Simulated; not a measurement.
# Mn2V2O7, a composed functional: a self-consistent calculation at fixed positions

Program: an electronic-structure code (development build), plane waves with its own PAW datasets. The cell matches entry 9009314 of the Crystallography Open Database, at 0.985 times its volume per atom.

## Input

Lengths are in Å, energies in eV and positions fractional. Keys for the starting density, mixing and convergence are left out.

```yaml
crystal:
  lattice:
    - [3.34271181, 4.33771458, 0.0]
    - [3.34271181, -4.33771458, 0.0]
    - [1.16188464, 0.0, -4.80263957]
  atoms:
    - { symbol: Mn, position: [0.311, 0.689, 0.5] }
    - { symbol: Mn, position: [0.689, 0.311, 0.5] }
    - { symbol: V, position: [0.239, 0.239, 0.097] }
    - { symbol: V, position: [0.761, 0.761, 0.903] }
    - { symbol: O, position: [0.0, 0.0, 0.0] }
    - { symbol: O, position: [0.41, 0.41, 0.781] }
    - { symbol: O, position: [0.59, 0.59, 0.219] }
    - { symbol: O, position: [0.392, 0.07, 0.286] }
    - { symbol: O, position: [0.93, 0.608, 0.714] }
    - { symbol: O, position: [0.608, 0.93, 0.714] }
    - { symbol: O, position: [0.07, 0.392, 0.286] }
kpoints:
  mp_grid: { grid: [4, 4, 4], shift: [0.5, 0.5, 0.5] }
magnetization:
  spin_polarized: false
scf:
  occupations: { method: cold, width: 0.2016 }
  lower_state_search: "off"
hamiltonian:
  pseudopotentials: { kind: paw }
  xc: { exchange: r2scan, correlation: pbe }
basis:
  ecutwfc: 500
```

## Result

- Free energy: -17621.2834 eV per cell, -1601.9349 eV per atom (its zero depends on the PAW datasets)
- Energy extrapolated to zero smearing: -17621.2904 eV per cell
- Valence electrons: 98
- k-points at the start of the run: 20
- Spin: not polarised

Electrons near each atom are the smooth valence density's integral over a sphere (radii in Å: Mn 1.40, V 1.40, O 0.95). The spheres may overlap, only waves up to 11 Å⁻¹ are summed, and the values aren't ionic charges.

| Atom | Electrons |
|---|---|
| Mn 1 | 14.15 |
| Mn 2 | 14.15 |
| V 3 | 14.83 |
| V 4 | 14.83 |
| O 5 | 5.80 |
| O 6 | 5.79 |
| O 7 | 5.79 |
| O 8 | 5.78 |
| O 9 | 5.78 |
| O 10 | 5.78 |
| O 11 | 5.78 |

Long-wave Fourier components of the smooth valence density, as its integral over the cell times exp(-iG·r), in electrons:

| h k l | d, Å | Re | Im |
|---|---|---|---|
| 0 1 0 | 5.201 | -10.5 | 0.00 |
| 1 0 0 | 5.201 | -10.5 | 0.00 |
| 0 0 1 | 4.803 | -5.47 | 0.00 |
| 1 -1 0 | 4.338 | 9.00 | 0.00 |
| 0 1 1 | 3.915 | -2.95 | 0.00 |
| 1 0 1 | 3.915 | -2.95 | 0.00 |
| 1 1 0 | 3.249 | -5.08 | 0.00 |
| 0 1 -1 | 3.238 | 26.3 | 0.00 |
| 1 0 -1 | 3.238 | 26.3 | 0.00 |
| 1 -1 1 | 3.219 | 37.6 | 0.00 |
| 1 -1 -1 | 3.219 | 37.6 | 0.00 |
| 1 1 1 | 3.044 | -38.4 | 0.00 |
| 1 -2 0 | 2.642 | 13.7 | 0.00 |
| 2 -1 0 | 2.642 | 13.7 | 0.00 |

This state isn't known to be the ground state.
